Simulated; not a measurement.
# Fe2S2I2, HSE06: a self-consistent calculation at fixed positions

Program: an electronic-structure code (development build), plane waves with its own PAW datasets. The cell is a known structure type with other elements put in, then strained and with its atoms displaced. It was generated, and needn't be a real material.

## Input

Lengths are in Å, energies in eV and positions fractional. Keys for the starting density, mixing and convergence are left out.

```yaml
crystal:
  lattice:
    - [4.297978, 0.00613, -0.039785]
    - [-2.14368, 3.70027, 0.004119]
    - [-0.098708, -2.512456, 10.265248]
  atoms:
    - { symbol: Fe, position: [0.385731, 0.759166, 0.144361], spin: 4.0 }
    - { symbol: Fe, position: [0.604711, 0.231591, 0.857126], spin: 4.0 }
    - { symbol: S, position: [0.297408, 0.587253, 0.899163] }
    - { symbol: S, position: [0.700282, 0.396421, 0.096102] }
    - { symbol: I, position: [0.113132, 0.221047, 0.343773] }
    - { symbol: I, position: [0.888479, 0.779784, 0.649372] }
kpoints:
  mp_grid: { grid: [2, 2, 1], shift: [0, 0, 0] }
magnetization:
  spin_polarized: true
scf:
  occupations: { method: cold, width: 0.011 }
hamiltonian:
  pseudopotentials: { kind: paw }
  xc: hse06
basis:
  ecutwfc: 420
```

## Result

The hybrid ran on the mesh above. Its free energy and density were then corrected to a 5×5×2 mesh, by adding the change that a PBE run showed between the two meshes.

- Free energy: -25799.4246 eV per cell, -4299.9041 eV per atom (its zero depends on the PAW datasets)
- Valence electrons: 78
- k-points at the start of the run: 4
- Spin: collinear
- Total spin moment of the cell: about 9.5 μB

Electrons near each atom are the smooth valence density's integral over a sphere (radii in Å: Fe 1.40, S 1.32, I 1.40). The spheres may overlap, only waves up to 11 Å⁻¹ are summed, and the values aren't ionic charges. The spin moments are the program's own, from other spheres that don't overlap.

| Atom | Electrons | Spin moment, μB |
|---|---|---|
| Fe 1 | 14.83 | 3.88 |
| Fe 2 | 14.87 | 3.87 |
| S 3 | 5.34 | 0.43 |
| S 4 | 5.35 | 0.41 |
| I 5 | 15.03 | 0.35 |
| I 6 | 15.02 | 0.37 |

Long-wave Fourier components of the smooth valence density, as its integral over the cell times exp(-iG·r), in electrons:

| h k l | d, Å | Re | Im |
|---|---|---|---|
| 0 0 1 | 10.253 | 9.56 | -0.35 |
| 0 0 2 | 5.127 | -12.9 | -0.28 |
| 1 -1 0 | 3.691 | -0.96 | 0.03 |
| 1 0 0 | 3.686 | -3.20 | -0.69 |
| 0 1 -1 | 3.680 | -3.89 | -1.09 |
| 1 0 -1 | 3.634 | -2.82 | 0.00 |
| 1 -1 1 | 3.599 | -0.66 | 0.18 |
| 0 1 0 | 3.593 | 0.77 | -0.24 |
| 0 0 3 | 3.418 | -1.70 | 1.63 |
| 1 -1 -1 | 3.359 | -42.8 | 0.25 |
| 0 1 -2 | 3.348 | -43.5 | 0.12 |
| 1 0 1 | 3.324 | -42.4 | -0.89 |
| 1 0 -2 | 3.213 | -6.08 | 1.77 |
| 1 -1 2 | 3.162 | -4.22 | -0.82 |

This state isn't known to be the ground state. A hybrid can settle in a wrong state on a partly filled d or f shell, so these values are doubtful.
